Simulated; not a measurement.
# Sr6Si4N4, PBE: a self-consistent calculation at fixed positions

Program: an electronic-structure code (development build), plane waves with its own PAW datasets. The cell is a known structure type with other elements put in, then strained and with its atoms displaced. It was generated, and needn't be a real material.

## Input

Lengths are in Å, energies in eV and positions fractional. Keys for the starting density, mixing and convergence are left out.

```yaml
crystal:
  lattice:
    - [8.961198, -0.013191, 0.000667]
    - [-0.005671, 3.806618, -0.01835]
    - [-3.650176, -0.036773, 9.053076]
  atoms:
    - { symbol: Sr, position: [0.293089, 0.263537, 0.95705] }
    - { symbol: Sr, position: [0.689102, 0.73413, 0.044103] }
    - { symbol: Sr, position: [0.519903, 0.287834, 0.663135] }
    - { symbol: Sr, position: [0.489547, 0.762446, 0.318318] }
    - { symbol: Sr, position: [0.106053, 0.225132, 0.355043] }
    - { symbol: Sr, position: [0.897548, 0.740087, 0.637799] }
    - { symbol: Si, position: [0.75483, 0.214505, 0.353282] }
    - { symbol: Si, position: [0.242843, 0.726011, 0.626489] }
    - { symbol: Si, position: [0.905291, 0.251498, 0.937148] }
    - { symbol: Si, position: [0.081662, 0.787845, 0.065308] }
    - { symbol: "N", position: [0.684214, 0.270233, 0.504732] }
    - { symbol: "N", position: [0.314037, 0.748839, 0.489382] }
    - { symbol: "N", position: [0.582392, 0.25469, 0.177972] }
    - { symbol: "N", position: [0.417202, 0.746721, 0.837935] }
kpoints:
  mp_grid: { grid: [2, 5, 2], shift: [0.5, 0.0, 0.5] }
magnetization:
  spin_polarized: false
scf:
  occupations: { method: fermi_dirac }
  lower_state_search: "off"
hamiltonian:
  pseudopotentials: { kind: paw }
  xc: pbe
basis:
  ecutwfc: 420
```

## Result

- Free energy: -25353.2504 eV per cell, -1810.9465 eV per atom (its zero depends on the PAW datasets)
- Energy extrapolated to zero smearing: -25353.2014 eV per cell
- Valence electrons: 96
- k-points at the start of the run: 10
- Spin: not polarised

Electrons near each atom are the smooth valence density's integral over a sphere (radii in Å: Sr 1.40, Si 1.40, N 1.02). The spheres may overlap, only waves up to 11 Å⁻¹ are summed, and the values aren't ionic charges.

| Atom | Electrons |
|---|---|
| Sr 1 | 8.09 |
| Sr 2 | 8.12 |
| Sr 3 | 8.12 |
| Sr 4 | 8.14 |
| Sr 5 | 8.09 |
| Sr 6 | 8.08 |
| Si 7 | 4.03 |
| Si 8 | 4.03 |
| Si 9 | 3.23 |
| Si 10 | 3.25 |
| N 11 | 4.83 |
| N 12 | 4.93 |
| N 13 | 4.82 |
| N 14 | 4.66 |

Long-wave Fourier components of the smooth valence density, as its integral over the cell times exp(-iG·r), in electrons:

| h k l | d, Å | Re | Im |
|---|---|---|---|
| 0 0 1 | 9.053 | -5.50 | -1.56 |
| 1 0 0 | 8.311 | -15.3 | 0.27 |
| 1 0 -1 | 7.729 | -3.36 | -1.24 |
| 1 0 1 | 5.226 | 0.88 | 0.37 |
| 1 0 -2 | 4.800 | -8.93 | -1.12 |
| 0 0 2 | 4.527 | 8.18 | -0.39 |
| 2 0 -1 | 4.462 | 12.1 | 0.34 |
| 2 0 0 | 4.156 | 2.16 | -1.92 |
| 2 0 -2 | 3.865 | -17.5 | 1.79 |
| 0 1 0 | 3.807 | -1.66 | 0.19 |
| 0 1 -1 | 3.521 | 3.21 | 3.38 |
| 0 1 1 | 3.497 | -3.28 | -2.65 |
| 1 -1 0 | 3.469 | 2.33 | -0.56 |
| 1 0 2 | 3.468 | 16.2 | -0.37 |

This state isn't known to be the ground state.
